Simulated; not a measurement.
# C4O4, a composed functional: a self-consistent calculation at fixed positions

Program: an electronic-structure code (development build), plane waves with its own PAW datasets. The cell matches entry 1010305 of the Crystallography Open Database, at 1.000 times its volume per atom.

## Input

Lengths are in Å, energies in eV and positions fractional. Keys for the starting density, mixing and convergence are left out.

```yaml
crystal:
  lattice:
    - [5.63, 0.0, 0.0]
    - [0.0, 5.63, 0.0]
    - [0.0, 0.0, 5.63]
  atoms:
    - { symbol: C, position: [0.958, 0.958, 0.958] }
    - { symbol: C, position: [0.542, 0.042, 0.458] }
    - { symbol: C, position: [0.458, 0.542, 0.042] }
    - { symbol: C, position: [0.042, 0.458, 0.542] }
    - { symbol: O, position: [0.067, 0.067, 0.067] }
    - { symbol: O, position: [0.433, 0.933, 0.567] }
    - { symbol: O, position: [0.567, 0.433, 0.933] }
    - { symbol: O, position: [0.933, 0.567, 0.433] }
kpoints:
  mp_grid: { grid: [2, 2, 2], shift: [0, 0, 0] }
magnetization:
  spin_polarized: false
scf:
  occupations: { method: fermi_dirac }
hamiltonian:
  pseudopotentials: { kind: paw }
  xc:
    exchange: pbe
    correlation: pbe
    exx: { coeff: 0.396, omega: 0.222 }
basis:
  ecutwfc: 420
```

## Result

The hybrid ran on the mesh above. Its free energy and density were then corrected to a 3×3×3 mesh, by adding the change that a PBE run showed between the two meshes.

- Free energy: -3264.0191 eV per cell, -408.0024 eV per atom (its zero depends on the PAW datasets)
- Valence electrons: 40
- k-points at the start of the run: 4
- Spin: not polarised

Electrons near each atom are the smooth valence density's integral over a sphere (radii in Å: C 1.06, O 0.95). The spheres may overlap, only waves up to 11 Å⁻¹ are summed, and the values aren't ionic charges.

| Atom | Electrons |
|---|---|
| C 1 | 5.14 |
| C 2 | 5.14 |
| C 3 | 5.14 |
| C 4 | 5.14 |
| O 5 | 6.17 |
| O 6 | 6.17 |
| O 7 | 6.17 |
| O 8 | 6.17 |

Long-wave Fourier components of the smooth valence density, as its integral over the cell times exp(-iG·r), in electrons:

| h k l | d, Å | Re | Im |
|---|---|---|---|
| 0 1 1 | 3.981 | 0.00 | -4.49 |
| 0 1 -1 | 3.981 | 0.00 | -4.49 |
| 1 0 1 | 3.981 | 0.00 | -4.49 |
| 1 0 -1 | 3.981 | 0.00 | 4.49 |
| 1 1 0 | 3.981 | 0.00 | -4.49 |
| 1 -1 0 | 3.981 | 0.00 | -4.49 |
| 1 1 1 | 3.251 | 22.2 | 0.90 |
| 1 1 -1 | 3.251 | 22.2 | -0.90 |
| 1 -1 1 | 3.251 | 22.2 | -0.90 |
| 1 -1 -1 | 3.251 | 22.2 | 0.90 |
| 0 0 2 | 2.815 | 17.9 | 0.00 |
| 0 2 0 | 2.815 | 17.9 | 0.00 |
| 2 0 0 | 2.815 | 17.9 | 0.00 |
| 0 1 2 | 2.518 | 0.00 | -6.83 |

This state isn't known to be the ground state.
